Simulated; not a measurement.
# ZrK2Si2O6, a composed functional: a self-consistent calculation at fixed positions

Program: an electronic-structure code (development build), plane waves with its own PAW datasets. The cell is a known structure type with other elements put in, then strained and with its atoms displaced. It was generated, and needn't be a real material.

## Input

Lengths are in Å, energies in eV and positions fractional. Keys for the starting density, mixing and convergence are left out.

```yaml
crystal:
  lattice:
    - [2.769587, 4.816191, -0.018537]
    - [-2.801734, 4.834751, 0.012208]
    - [-0.023267, -3.221019, 6.18248]
  atoms:
    - { symbol: Zr, position: [0.017081, 0.017396, 0.999032] }
    - { symbol: K, position: [0.212051, 0.236295, 0.641376] }
    - { symbol: K, position: [0.813355, 0.800664, 0.362186] }
    - { symbol: Si, position: [0.40515, 0.382921, 0.197095] }
    - { symbol: Si, position: [0.603423, 0.611409, 0.787377] }
    - { symbol: O, position: [0.248466, 0.265738, 0.211424] }
    - { symbol: O, position: [0.700715, 0.259403, 0.224047] }
    - { symbol: O, position: [0.294567, 0.708788, 0.208582] }
    - { symbol: O, position: [0.287204, 0.785199, 0.792191] }
    - { symbol: O, position: [0.765708, 0.749941, 0.825937] }
    - { symbol: O, position: [0.731286, 0.332854, 0.801823] }
kpoints:
  mp_grid: { grid: [4, 4, 3], shift: [0.0, 0.0, 0.0] }
magnetization:
  spin_polarized: false
scf:
  occupations: { method: fermi_dirac }
  lower_state_search: "off"
hamiltonian:
  pseudopotentials: { kind: paw }
  xc: { exchange: rpw86, correlation: pbe }
basis:
  ecutwfc: 420
```

## Result

- Free energy: -12072.2068 eV per cell, -1097.4733 eV per atom (its zero depends on the PAW datasets)
- Energy extrapolated to zero smearing: -12072.1325 eV per cell
- Valence electrons: 74
- k-points at the start of the run: 26
- Spin: not polarised

Electrons near each atom are the smooth valence density's integral over a sphere (radii in Å: Zr 1.40, K 1.40, Si 1.40, O 0.95). The spheres may overlap, only waves up to 11 Å⁻¹ are summed, and the values aren't ionic charges.

| Atom | Electrons |
|---|---|
| Zr 1 | 10.06 |
| K 2 | 7.85 |
| K 3 | 7.85 |
| Si 4 | 9.13 |
| Si 5 | 9.62 |
| O 6 | 6.06 |
| O 7 | 6.00 |
| O 8 | 5.83 |
| O 9 | 5.92 |
| O 10 | 6.07 |
| O 11 | 6.04 |

Long-wave Fourier components of the smooth valence density, as its integral over the cell times exp(-iG·r), in electrons:

| h k l | d, Å | Re | Im |
|---|---|---|---|
| 0 0 1 | 6.180 | 11.3 | -0.47 |
| 0 1 0 | 4.692 | 3.92 | -0.87 |
| 1 1 -1 | 4.671 | 2.42 | -2.13 |
| 1 0 0 | 4.645 | 4.46 | -1.10 |
| 1 0 -1 | 4.288 | 6.20 | -0.86 |
| 1 1 0 | 4.278 | 7.37 | -1.76 |
| 0 1 -1 | 4.274 | 7.97 | 0.99 |
| 0 1 1 | 3.362 | 0.49 | 0.27 |
| 1 1 -2 | 3.345 | 0.36 | -0.10 |
| 1 0 1 | 3.321 | 0.61 | 1.16 |
| 0 0 2 | 3.090 | -20.6 | 3.00 |
| 1 0 -2 | 2.951 | 26.7 | -0.81 |
| 1 1 1 | 2.938 | 22.2 | -4.08 |
| 0 1 -2 | 2.931 | 24.0 | -0.55 |

This state isn't known to be the ground state.
